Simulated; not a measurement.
# PbMg2, a composed functional: a self-consistent calculation at fixed positions

Program: an electronic-structure code (development build), plane waves with its own PAW datasets. The cell is strained, with displaced atoms. It was generated, and needn't be a real material.

## Input

Lengths are in Å, energies in eV and positions fractional. Keys for the starting density, mixing and convergence are left out.

```yaml
crystal:
  lattice:
    - [-0.016183, 3.398637, 3.348567]
    - [3.359282, -0.032082, 3.364467]
    - [3.322342, 3.377596, 0.004857]
  atoms:
    - { symbol: Pb, position: [0.982191, 0.02093, 0.993955] }
    - { symbol: Mg, position: [0.258992, 0.25627, 0.26066] }
    - { symbol: Mg, position: [0.768368, 0.727361, 0.77897] }
kpoints:
  mp_grid: { grid: [5, 5, 5], shift: [0.0, 0.5, 0.0] }
magnetization:
  spin_polarized: false
scf:
  occupations: { method: fermi_dirac }
  lower_state_search: "off"
hamiltonian:
  pseudopotentials: { kind: paw }
  xc: { exchange: { rpw86: 0.15, pbe: 0.85 }, correlation: vwn5 }
basis:
  ecutwfc: 420
```

## Result

- Free energy: -15892.4677 eV per cell, -5297.4892 eV per atom (its zero depends on the PAW datasets)
- Energy extrapolated to zero smearing: -15892.4638 eV per cell
- Valence electrons: 34
- k-points at the start of the run: 63
- Spin: not polarised

Electrons near each atom are the smooth valence density's integral over a sphere (radii in Å: Pb 1.40, Mg 1.40). The spheres may overlap, only waves up to 11 Å⁻¹ are summed, and the values aren't ionic charges.

| Atom | Electrons |
|---|---|
| Pb 1 | 12.38 |
| Mg 2 | 8.91 |
| Mg 3 | 8.92 |

Long-wave Fourier components of the smooth valence density, as the integral over the cell of the density times exp(-iG·r), in electrons:

| h k l | d, Å | Re | Im |
|---|---|---|---|
| 0 1 0 | 3.922 | 8.11 | -1.35 |
| 1 0 0 | 3.898 | 9.98 | 1.03 |
| 1 1 1 | 3.873 | 9.59 | 0.17 |
| 0 0 1 | 3.866 | 10.4 | 0.25 |
| 1 0 1 | 3.404 | -6.08 | 4.41 |
| 1 1 0 | 3.354 | -6.37 | 0.35 |
| 0 1 1 | 3.349 | -6.39 | 0.29 |
| 1 -1 0 | 2.406 | 18.0 | -0.39 |
| 0 1 -1 | 2.393 | 17.9 | 1.27 |
| 2 1 1 | 2.385 | 17.8 | -2.38 |
| 1 2 1 | 2.377 | 18.0 | -1.98 |
| 1 1 2 | 2.369 | 17.6 | -3.24 |
| 1 0 -1 | 2.362 | 18.1 | 0.89 |
| 1 -1 1 | 2.059 | 6.16 | 0.70 |

This state isn't known to be the ground state.
